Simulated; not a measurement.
# Cl2N2Ti2, revPBE0: a self-consistent calculation at fixed positions

Program: an electronic-structure code (development build), plane waves with its own PAW datasets. The cell is strained, with displaced atoms. It was generated, and needn't be a real material.

## Input

Lengths are in Å, energies in eV and positions fractional. Keys for the starting density, mixing and convergence are left out.

```yaml
crystal:
  lattice:
    - [3.983917, -0.007803, 0.004255]
    - [-0.006457, 3.196351, 0.015682]
    - [0.008434, 0.03756, 7.924085]
  atoms:
    - { symbol: Cl, position: [0.998659, 0.97747, 0.313086] }
    - { symbol: Cl, position: [0.479262, 0.524456, 0.648933] }
    - { symbol: "N", position: [0.985588, 0.015229, 0.95395] }
    - { symbol: "N", position: [0.495921, 0.564754, 0.061663] }
    - { symbol: Ti, position: [0.002616, 0.448527, 0.100851], spin: 1.0 }
    - { symbol: Ti, position: [0.512345, 0.060385, 0.91701], spin: 1.0 }
kpoints:
  mp_grid: { grid: [3, 3, 1], shift: [0, 0, 0] }
magnetization:
  spin_polarized: true
scf:
  occupations: { method: fermi_dirac, width: 0.1045 }
hamiltonian:
  pseudopotentials: { kind: paw }
  xc: revpbe0
basis:
  ecutwfc: 420
```

## Result

The hybrid ran on the mesh above. Its free energy and density were then corrected to a 5×6×3 mesh, by adding the change that a revPBE run showed between the two meshes.

- Free energy: -7946.3027 eV per cell, -1324.3838 eV per atom (its zero depends on the PAW datasets)
- Valence electrons: 48
- k-points at the start of the run: 5
- Spin: collinear, with every site's spin moment under 0.01 μB

Electrons near each atom are the smooth valence density's integral over a sphere (radii in Å: Cl 1.28, N 1.02, Ti 1.40). The spheres may overlap, only waves up to 11 Å⁻¹ are summed, and the values aren't ionic charges.

| Atom | Electrons |
|---|---|
| Cl 1 | 6.35 |
| Cl 2 | 6.20 |
| N 3 | 5.12 |
| N 4 | 5.06 |
| Ti 5 | 11.85 |
| Ti 6 | 11.53 |

Long-wave Fourier components of the smooth valence density, as its integral over the cell times exp(-iG·r), in electrons:

| h k l | d, Å | Re | Im |
|---|---|---|---|
| 0 0 1 | 7.924 | 20.9 | -2.16 |
| 1 0 0 | 3.984 | 0.07 | 0.23 |
| 0 0 2 | 3.962 | 8.55 | -2.73 |
| 1 0 1 | 3.562 | 0.51 | -12.5 |
| 1 0 -1 | 3.556 | 0.60 | 14.5 |
| 0 1 0 | 3.196 | 0.10 | -2.99 |
| 0 1 1 | 2.974 | 1.93 | -0.30 |
| 0 1 -1 | 2.954 | 0.73 | -7.05 |
| 1 0 2 | 2.812 | -3.50 | -2.48 |
| 1 0 -2 | 2.806 | -1.10 | 3.61 |
| 0 0 3 | 2.641 | 6.76 | 1.88 |
| 0 1 2 | 2.499 | 1.80 | 16.4 |
| 1 -1 0 | 2.498 | -1.00 | 2.43 |
| 1 1 0 | 2.488 | -0.53 | 0.04 |

This state isn't known to be the ground state. A hybrid can settle in a wrong state on a partly filled d or f shell, so these values are doubtful.
